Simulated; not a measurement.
# Sr2In4Ir2, PBEsol: a self-consistent calculation at fixed positions

Program: an electronic-structure code (development build), plane waves with its own PAW datasets. The cell is a known structure type with other elements put in, at an estimated volume. It was generated, and needn't be a real material.

## Input

Lengths are in Å, energies in eV and positions fractional. Keys for the starting density, mixing and convergence are left out.

```yaml
crystal:
  lattice:
    - [4.334317, 0.0, 0.0]
    - [2.167159, -5.628355, 0.0]
    - [0.0, 0.0, -7.880577]
  atoms:
    - { symbol: Sr, position: [0.05421, 0.89158, 0.75] }
    - { symbol: Sr, position: [0.94579, 0.10842, 0.25] }
    - { symbol: In, position: [0.33619, 0.32762, 0.94503] }
    - { symbol: In, position: [0.66381, 0.67238, 0.44503] }
    - { symbol: In, position: [0.66381, 0.67238, 0.05497] }
    - { symbol: In, position: [0.33619, 0.32762, 0.55497] }
    - { symbol: Ir, position: [0.78136, 0.43728, 0.75] }
    - { symbol: Ir, position: [0.21864, 0.56272, 0.25] }
kpoints:
  mp_grid: { grid: [5, 3, 3], shift: [0.0, 0.5, 0.0] }
magnetization:
  spin_polarized: false
scf:
  occupations: { method: fermi_dirac }
  lower_state_search: "off"
hamiltonian:
  pseudopotentials: { kind: paw }
  xc: pbesol
basis:
  ecutwfc: 420
```

## Result

- Free energy: -52687.3730 eV per cell, -6585.9216 eV per atom (its zero depends on the PAW datasets)
- Energy extrapolated to zero smearing: -52687.3017 eV per cell
- Valence electrons: 106
- k-points at the start of the run: 16
- Spin: not polarised

Electrons near each atom are the smooth valence density's integral over a sphere (radii in Å: Sr 1.40, In 1.40, Ir 1.40). The spheres may overlap, only waves up to 11 Å⁻¹ are summed, and the values aren't ionic charges.

| Atom | Electrons |
|---|---|
| Sr 1 | 8.06 |
| Sr 2 | 8.06 |
| In 3 | 11.62 |
| In 4 | 11.62 |
| In 5 | 11.62 |
| In 6 | 11.62 |
| Ir 7 | 16.03 |
| Ir 8 | 16.03 |

Long-wave Fourier components of the smooth valence density, as its integral over the cell times exp(-iG·r), in electrons:

| h k l | d, Å | Re | Im |
|---|---|---|---|
| 0 1 0 | 5.628 | -35.5 | 0.00 |
| 0 1 1 | 4.580 | 13.8 | 0.00 |
| 0 1 -1 | 4.580 | -13.8 | 0.00 |
| 1 0 0 | 4.045 | -2.78 | 0.00 |
| 1 1 0 | 4.045 | -2.77 | 0.00 |
| 0 0 2 | 3.940 | -8.55 | 0.00 |
| 1 0 1 | 3.599 | -9.12 | 0.00 |
| 1 0 -1 | 3.599 | 9.12 | 0.00 |
| 1 1 1 | 3.599 | 9.13 | 0.00 |
| 1 1 -1 | 3.599 | -9.13 | 0.00 |
| 0 1 2 | 3.228 | 0.42 | 0.00 |
| 0 1 -2 | 3.228 | 0.42 | 0.00 |
| 1 2 0 | 2.837 | 22.6 | 0.00 |
| 1 -1 0 | 2.837 | 22.6 | 0.00 |

This state isn't known to be the ground state.
